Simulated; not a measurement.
# PtI, PBE: a self-consistent calculation at fixed positions

Program: an electronic-structure code (development build), plane waves with its own PAW datasets. The cell is a known structure type with other elements put in, at an estimated volume. It was generated, and needn't be a real material.

## Input

Lengths are in Å, energies in eV and positions fractional. Keys for the starting density, mixing and convergence are left out.

```yaml
crystal:
  lattice:
    - [3.909237, 0.0, 0.0]
    - [0.0, 3.909237, 0.0]
    - [0.0, 0.0, 3.909237]
  atoms:
    - { symbol: Pt, position: [0.0, 0.0, 0.0] }
    - { symbol: I, position: [0.5, 0.5, 0.5] }
kpoints:
  mp_grid: { grid: [5, 5, 5], shift: [0.0, 0.0, 0.0] }
magnetization:
  spin_polarized: false
scf:
  occupations: { method: fermi_dirac, width: 0.0342 }
  lower_state_search: "off"
hamiltonian:
  pseudopotentials: { kind: paw }
  xc: pbe
basis:
  ecutwfc: 420
```

## Result

- Free energy: -20033.4572 eV per cell, -10016.7286 eV per atom (its zero depends on the PAW datasets)
- Energy extrapolated to zero smearing: -20033.4460 eV per cell
- Valence electrons: 35
- k-points at the start of the run: 10
- Spin: not polarised

Electrons near each atom are the smooth valence density's integral over a sphere (radii in Å: Pt 1.40, I 1.40). The spheres may overlap, only waves up to 11 Å⁻¹ are summed, and the values aren't ionic charges.

| Atom | Electrons |
|---|---|
| Pt 1 | 16.47 |
| I 2 | 14.86 |

Long-wave Fourier components of the smooth valence density, as its integral over the cell times exp(-iG·r), in electrons:

| h k l | d, Å | Re | Im |
|---|---|---|---|
| 0 0 1 | 3.909 | 1.05 | 0.00 |
| 0 1 0 | 3.909 | 1.05 | 0.00 |
| 1 0 0 | 3.909 | 1.05 | 0.00 |
| 0 1 1 | 2.764 | 19.3 | 0.00 |
| 0 1 -1 | 2.764 | 19.3 | 0.00 |
| 1 0 1 | 2.764 | 19.3 | 0.00 |
| 1 0 -1 | 2.764 | 19.3 | 0.00 |
| 1 1 0 | 2.764 | 19.3 | 0.00 |
| 1 -1 0 | 2.764 | 19.3 | 0.00 |
| 1 1 1 | 2.257 | 0.28 | 0.00 |
| 1 1 -1 | 2.257 | 0.28 | 0.00 |
| 1 -1 1 | 2.257 | 0.28 | 0.00 |
| 1 -1 -1 | 2.257 | 0.28 | 0.00 |
| 0 0 2 | 1.955 | 12.5 | 0.00 |

This state isn't known to be the ground state.
